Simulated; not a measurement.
# CsHgAs3, a composed functional: a self-consistent calculation at fixed positions

Program: an electronic-structure code (development build), plane waves with its own PAW datasets. The cell is a known structure type with other elements put in, at an estimated volume. It was generated, and needn't be a real material.

## Input

Lengths are in Å, energies in eV and positions fractional. Keys for the starting density, mixing and convergence are left out.

```yaml
crystal:
  lattice:
    - [4.954489, 0.0, 0.0]
    - [0.0, 4.954489, 0.0]
    - [0.0, 0.0, 4.954489]
  atoms:
    - { symbol: Cs, position: [0.0, 0.0, 0.0] }
    - { symbol: Hg, position: [0.5, 0.5, 0.5] }
    - { symbol: As, position: [0.0, 0.5, 0.5] }
    - { symbol: As, position: [0.5, 0.0, 0.5] }
    - { symbol: As, position: [0.5, 0.5, 0.0] }
kpoints:
  mp_grid: { grid: [4, 4, 4], shift: [0.0, 0.0, 0.0] }
magnetization:
  spin_polarized: false
scf:
  occupations: { method: fermi_dirac }
  lower_state_search: "off"
hamiltonian:
  pseudopotentials: { kind: paw }
  xc: { exchange: { slater: 0.49, b88: 0.51 }, correlation: lda }
basis:
  ecutwfc: 420
```

## Result

- Free energy: -33889.9300 eV per cell, -6777.9860 eV per atom (its zero depends on the PAW datasets)
- Energy extrapolated to zero smearing: -33889.8876 eV per cell
- Valence electrons: 74
- k-points at the start of the run: 10
- Spin: not polarised

Electrons near each atom are the smooth valence density's integral over a sphere (radii in Å: Cs 1.40, Hg 1.40, As 1.40). The spheres may overlap, only waves up to 11 Å⁻¹ are summed, and the values aren't ionic charges.

| Atom | Electrons |
|---|---|
| Cs 1 | 6.77 |
| Hg 2 | 19.11 |
| As 3 | 14.03 |
| As 4 | 14.03 |
| As 5 | 14.03 |

Long-wave Fourier components of the smooth valence density, as its integral over the cell times exp(-iG·r), in electrons:

| h k l | d, Å | Re | Im |
|---|---|---|---|
| 0 0 1 | 4.955 | -23.3 | 0.00 |
| 0 1 0 | 4.955 | -23.3 | 0.00 |
| 1 0 0 | 4.955 | -23.3 | 0.00 |
| 0 1 1 | 3.503 | 6.81 | 0.00 |
| 0 1 -1 | 3.503 | 6.81 | 0.00 |
| 1 0 1 | 3.503 | 6.81 | 0.00 |
| 1 0 -1 | 3.503 | 6.81 | 0.00 |
| 1 1 0 | 3.503 | 6.81 | 0.00 |
| 1 -1 0 | 3.503 | 6.81 | 0.00 |
| 1 1 1 | 2.861 | 19.8 | 0.00 |
| 1 1 -1 | 2.861 | 19.8 | 0.00 |
| 1 -1 1 | 2.861 | 19.8 | 0.00 |
| 1 -1 -1 | 2.861 | 19.8 | 0.00 |
| 0 0 2 | 2.477 | 38.3 | 0.00 |

This state isn't known to be the ground state.
